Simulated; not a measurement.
# Mg4Zn8, PBE: a self-consistent calculation at fixed positions

Program: an electronic-structure code (development build), plane waves with its own PAW datasets. The cell is strained, with displaced atoms. It was generated, and needn't be a real material.

## Input

Lengths are in Å, energies in eV and positions fractional. Keys for the starting density, mixing and convergence are left out.

```yaml
crystal:
  lattice:
    - [2.646887, 4.585349, 0.000877]
    - [-2.646241, 4.584977, -5.9e-05]
    - [0.001541, 0.000778, 8.720006]
  atoms:
    - { symbol: Mg, position: [0.336243, 0.349377, 0.06514] }
    - { symbol: Mg, position: [0.674084, 0.662841, 0.578521] }
    - { symbol: Mg, position: [0.367169, 0.336938, 0.415525] }
    - { symbol: Mg, position: [0.73939, 0.605441, 0.935854] }
    - { symbol: Zn, position: [0.031267, 0.970669, 0.97177] }
    - { symbol: Zn, position: [0.003751, 0.960805, 0.497098] }
    - { symbol: Zn, position: [0.375385, 0.785272, 0.255912] }
    - { symbol: Zn, position: [0.163811, 0.164037, 0.738076] }
    - { symbol: Zn, position: [0.786516, 0.400557, 0.266909] }
    - { symbol: Zn, position: [0.638664, 0.167324, 0.744253] }
    - { symbol: Zn, position: [0.845752, 0.821737, 0.25936] }
    - { symbol: Zn, position: [0.222947, 0.588544, 0.747064] }
kpoints:
  mp_grid: { grid: [4, 4, 2], shift: [0.0, 0.0, 0.5] }
magnetization:
  spin_polarized: false
scf:
  occupations: { method: fermi_dirac, width: 0.0321 }
  lower_state_search: "off"
hamiltonian:
  pseudopotentials: { kind: paw }
  xc: pbe
basis:
  ecutwfc: 420
```

## Result

- Free energy: -34247.2009 eV per cell, -2853.9334 eV per atom (its zero depends on the PAW datasets)
- Energy extrapolated to zero smearing: -34247.1930 eV per cell
- Valence electrons: 136
- k-points at the start of the run: 16
- Spin: not polarised

Electrons near each atom are the smooth valence density's integral over a sphere (radii in Å: Mg 1.40, Zn 1.40). The spheres may overlap, only waves up to 11 Å⁻¹ are summed, and the values aren't ionic charges.

| Atom | Electrons |
|---|---|
| Mg 1 | 8.84 |
| Mg 2 | 8.87 |
| Mg 3 | 8.89 |
| Mg 4 | 8.84 |
| Zn 5 | 11.22 |
| Zn 6 | 11.26 |
| Zn 7 | 11.50 |
| Zn 8 | 11.37 |
| Zn 9 | 11.50 |
| Zn 10 | 11.43 |
| Zn 11 | 11.34 |
| Zn 12 | 11.46 |

Long-wave Fourier components of the smooth valence density, as its integral over the cell times exp(-iG·r), in electrons:

| h k l | d, Å | Re | Im |
|---|---|---|---|
| 0 0 1 | 8.720 | -3.08 | 1.49 |
| 1 1 0 | 4.585 | 12.2 | 4.58 |
| 1 0 0 | 4.585 | 7.09 | 0.33 |
| 0 1 0 | 4.584 | -0.25 | 3.63 |
| 0 0 2 | 4.360 | -20.3 | 5.52 |
| 1 1 1 | 4.059 | -7.02 | -2.72 |
| 1 0 1 | 4.059 | 11.9 | 1.08 |
| 1 1 -1 | 4.058 | 4.11 | 0.14 |
| 0 1 -1 | 4.058 | -15.5 | -5.68 |
| 1 0 -1 | 4.057 | -6.32 | -5.94 |
| 0 1 1 | 4.057 | 9.95 | 2.46 |
| 1 0 2 | 3.160 | 6.48 | 4.33 |
| 1 1 2 | 3.160 | 2.00 | 5.92 |
| 0 1 -2 | 3.160 | 5.15 | 1.65 |

This state isn't known to be the ground state.
